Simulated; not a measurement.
# Mn3O8Cd2, BLYP: a self-consistent calculation at fixed positions

Program: an electronic-structure code (development build), plane waves with its own PAW datasets. The cell matches entry 1528776 of the Crystallography Open Database, at 1.014 times its volume per atom.

## Input

Lengths are in Å, energies in eV and positions fractional. Keys for the starting density, mixing and convergence are left out.

```yaml
crystal:
  lattice:
    - [5.4277743, 2.91731567, 0.0]
    - [5.4277743, -2.91731567, 0.0]
    - [1.65470265, 0.0, -4.67013617]
  atoms:
    - { symbol: Mn, position: [0.261, 0.739, 0.0] }
    - { symbol: Mn, position: [0.739, 0.261, 0.0] }
    - { symbol: O, position: [0.082, 0.082, 0.101] }
    - { symbol: O, position: [0.918, 0.918, 0.899] }
    - { symbol: Mn, position: [0.0, 0.0, 0.5] }
    - { symbol: O, position: [0.324, 0.858, 0.61] }
    - { symbol: O, position: [0.142, 0.676, 0.39] }
    - { symbol: O, position: [0.676, 0.142, 0.39] }
    - { symbol: O, position: [0.858, 0.324, 0.61] }
    - { symbol: Cd, position: [0.7202, 0.7202, 0.343] }
    - { symbol: Cd, position: [0.2798, 0.2798, 0.657] }
    - { symbol: O, position: [0.601, 0.601, 0.066] }
    - { symbol: O, position: [0.399, 0.399, 0.934] }
kpoints:
  mp_grid: { grid: [4, 4, 4], shift: [0.0, 0.0, 0.0] }
magnetization:
  spin_polarized: false
scf:
  occupations: { method: fermi_dirac, width: 0.0146 }
  lower_state_search: "off"
hamiltonian:
  pseudopotentials: { kind: paw }
  xc: blyp
basis:
  ecutwfc: 420
```

## Result

- Free energy: -32810.1573 eV per cell, -2523.8583 eV per atom (its zero depends on the PAW datasets)
- Energy extrapolated to zero smearing: -32810.1474 eV per cell
- Valence electrons: 133
- k-points at the start of the run: 24
- Spin: not polarised

Electrons near each atom are the smooth valence density's integral over a sphere (radii in Å: Mn 1.40, O 0.95, Cd 1.40). The spheres may overlap, only waves up to 11 Å⁻¹ are summed, and the values aren't ionic charges.

| Atom | Electrons |
|---|---|
| Mn 1 | 16.18 |
| Mn 2 | 16.18 |
| O 3 | 5.75 |
| O 4 | 5.75 |
| Mn 5 | 16.29 |
| O 6 | 5.72 |
| O 7 | 5.72 |
| O 8 | 5.72 |
| O 9 | 5.72 |
| Cd 10 | 18.66 |
| Cd 11 | 18.66 |
| O 12 | 5.68 |
| O 13 | 5.68 |

Long-wave Fourier components of the smooth valence density, as its integral over the cell times exp(-iG·r), in electrons:

| h k l | d, Å | Re | Im |
|---|---|---|---|
| 1 1 0 | 5.116 | 24.7 | 0.00 |
| 0 1 0 | 5.069 | 7.31 | 0.00 |
| 1 0 0 | 5.069 | 7.31 | 0.00 |
| 0 0 1 | 4.670 | -3.91 | 0.00 |
| 1 1 1 | 4.222 | 22.0 | 0.00 |
| 0 1 1 | 3.758 | 13.4 | 0.00 |
| 1 0 1 | 3.758 | 13.4 | 0.00 |
| 0 1 -1 | 3.182 | -33.8 | 0.00 |
| 1 0 -1 | 3.182 | -33.8 | 0.00 |
| 1 1 -1 | 2.988 | 30.1 | 0.00 |
| 1 2 0 | 2.945 | 25.7 | 0.00 |
| 2 1 0 | 2.945 | 25.7 | 0.00 |
| 1 -1 0 | 2.917 | 17.0 | 0.00 |
| 1 2 1 | 2.896 | -35.3 | 0.00 |

This state isn't known to be the ground state.
